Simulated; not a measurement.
# NiO3Y, PBE +U: a self-consistent calculation at fixed positions

Program: an electronic-structure code (development build), plane waves with its own PAW datasets. The cell is a known structure type with other elements put in, at an estimated volume. It was generated, and needn't be a real material.

## Input

Lengths are in Å, energies in eV and positions fractional. Keys for the starting density, mixing and convergence are left out.

```yaml
crystal:
  lattice:
    - [3.88904471, 0.0, 0.0]
    - [0.0, 3.88904471, 0.0]
    - [0.0, 0.0, 3.88904471]
  atoms:
    - { symbol: Ni, position: [0.0, 0.0, 0.0], spin: 3.0 }
    - { symbol: O, position: [0.5, 0.0, 0.0] }
    - { symbol: O, position: [0.0, 0.5, 0.0] }
    - { symbol: O, position: [0.0, 0.0, 0.5] }
    - { symbol: "Y", position: [0.5, 0.5, 0.5] }
kpoints:
  mp_grid: { grid: [5, 5, 5], shift: [0.0, 0.0, 0.0] }
magnetization:
  spin_polarized: true
scf:
  occupations: { method: fermi_dirac, width: 0.0209 }
hamiltonian:
  pseudopotentials: { kind: paw }
  xc: pbe
  hubbard:
    projectors: all-electron-ortho-atomic
    sites: [{ species: Ni, l: d, u_eff: 5.14 }]
basis:
  ecutwfc: 420
```

## Result

- Free energy: -11390.7777 eV per cell, -2278.1555 eV per atom (its zero depends on the PAW datasets)
- Energy extrapolated to zero smearing: -11390.7753 eV per cell
- Valence electrons: 47
- k-points at the start of the run: 10
- Spin: collinear
- Total spin moment of the cell: about 1.0 μB

Electrons near each atom are the smooth valence density's integral over a sphere (radii in Å: Ni 1.38, O 0.95, Y 1.40). The spheres may overlap, only waves up to 11 Å⁻¹ are summed, and the values aren't ionic charges. The spin moments are the program's own, from other spheres that don't overlap.

| Atom | Electrons | Spin moment, μB |
|---|---|---|
| Ni 1 | 18.45 | 1.26 |
| O 2 | 5.63 | -0.10 |
| O 3 | 5.63 | -0.10 |
| O 4 | 5.63 | -0.10 |
| Y 5 | 8.51 | 0.01 |

Eigenvalues of the Hubbard occupation matrices (spin up; spin down):

- Ni 1 3d: 0.88 0.88 1.00 1.00 1.00; 0.23 0.23 1.00 1.00 1.00

Long-wave Fourier components of the smooth valence density, as the integral over the cell of the density times exp(-iG·r), in electrons:

| h k l | d, Å | Re | Im |
|---|---|---|---|
| 0 0 1 | 3.889 | 13.3 | 0.00 |
| 0 1 0 | 3.889 | 13.3 | 0.00 |
| 1 0 0 | 3.889 | 13.3 | 0.00 |
| 0 1 1 | 2.750 | 13.2 | 0.00 |
| 0 1 -1 | 2.750 | 13.2 | 0.00 |
| 1 0 1 | 2.750 | 13.2 | 0.00 |
| 1 0 -1 | 2.750 | 13.2 | 0.00 |
| 1 1 0 | 2.750 | 13.2 | 0.00 |
| 1 -1 0 | 2.750 | 13.2 | 0.00 |
| 1 1 1 | 2.245 | -2.57 | 0.00 |
| 1 1 -1 | 2.245 | -2.57 | 0.00 |
| 1 -1 1 | 2.245 | -2.57 | 0.00 |
| 1 -1 -1 | 2.245 | -2.57 | 0.00 |
| 0 0 2 | 1.944 | 21.4 | 0.00 |

This state isn't known to be the ground state.
